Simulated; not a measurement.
# Eu4S7IPb2, r2SCAN: a self-consistent calculation at fixed positions

Program: an electronic-structure code (development build), plane waves with its own PAW datasets. The cell is a crystal's, with a point defect. It was generated, and needn't be a real material.

## Input

Lengths are in Å, energies in eV and positions fractional. Keys for the starting density, mixing and convergence are left out.

```yaml
crystal:
  lattice:
    - [6.830383, 0.067399, 0.051972]
    - [0.068209, 7.017038, 0.004726]
    - [-2.662226, -0.021296, 8.000052]
  atoms:
    - { symbol: Eu, position: [0.798521, 0.229149, 0.454467] }
    - { symbol: Eu, position: [0.225791, 0.759022, 0.543956] }
    - { symbol: S, position: [0.995813, 0.026203, 0.240748] }
    - { symbol: S, position: [0.975495, 0.49906, 0.733029] }
    - { symbol: S, position: [0.99134, 0.999374, 0.742205] }
    - { symbol: S, position: [0.986843, 0.510972, 0.227334] }
    - { symbol: S, position: [0.409631, 0.246594, 0.133234] }
    - { symbol: S, position: [0.57071, 0.74441, 0.850382] }
    - { symbol: Eu, position: [0.706881, 0.236967, 0.92591] }
    - { symbol: Eu, position: [0.278231, 0.740535, 0.062193] }
    - { symbol: S, position: [0.380616, 0.241925, 0.534634] }
    - { symbol: I, position: [0.602265, 0.791128, 0.431703] }
    - { symbol: Pb, position: [0.226981, 0.246208, 0.277682] }
    - { symbol: Pb, position: [0.777049, 0.713011, 0.689298] }
kpoints:
  mp_grid: { grid: [3, 3, 3], shift: [0.5, 0.0, 0.0] }
magnetization:
  spin_polarized: false
scf:
  occupations: { method: fermi_dirac }
  lower_state_search: standard
hamiltonian:
  pseudopotentials: { kind: paw }
  xc: r2scan
basis:
  ecutwfc: 500
```

## Result

- Free energy: -72803.4741 eV per cell, -5200.2482 eV per atom (its zero depends on the PAW datasets)
- Energy extrapolated to zero smearing: -72803.1170 eV per cell
- Valence electrons: 155
- k-points at the start of the run: 14
- Spin: not polarised

Electrons near each atom are the smooth valence density's integral over a sphere (radii in Å: Eu 1.40, S 1.32, I 1.40, Pb 1.40). The spheres may overlap, only waves up to 11 Å⁻¹ are summed, and the values aren't ionic charges.

| Atom | Electrons |
|---|---|
| Eu 1 | 14.75 |
| Eu 2 | 14.77 |
| S 3 | 5.61 |
| S 4 | 5.94 |
| S 5 | 5.40 |
| S 6 | 5.37 |
| S 7 | 5.85 |
| S 8 | 5.51 |
| Eu 9 | 14.68 |
| Eu 10 | 14.72 |
| S 11 | 5.67 |
| I 12 | 15.61 |
| Pb 13 | 13.18 |
| Pb 14 | 13.29 |

Long-wave Fourier components of the smooth valence density, as its integral over the cell times exp(-iG·r), in electrons:

| h k l | d, Å | Re | Im |
|---|---|---|---|
| 0 0 1 | 8.020 | -20.8 | -4.76 |
| 0 1 0 | 7.016 | 4.70 | 8.75 |
| 1 0 0 | 6.497 | -0.29 | 5.63 |
| 1 0 -1 | 6.041 | 21.5 | -9.92 |
| 0 1 1 | 5.284 | -23.1 | -13.4 |
| 0 1 -1 | 5.278 | 13.1 | -6.20 |
| 1 1 0 | 4.813 | 12.2 | -7.29 |
| 1 -1 0 | 4.722 | -17.6 | 9.62 |
| 1 1 -1 | 4.617 | 16.3 | 3.55 |
| 1 -1 -1 | 4.540 | -19.2 | -5.23 |
| 1 0 1 | 4.425 | -25.2 | -4.74 |
| 0 0 2 | 4.010 | 14.7 | 2.76 |
| 1 0 -2 | 4.010 | 5.98 | 10.9 |
| 1 1 1 | 3.766 | 9.03 | 12.4 |

This state isn't known to be the ground state.
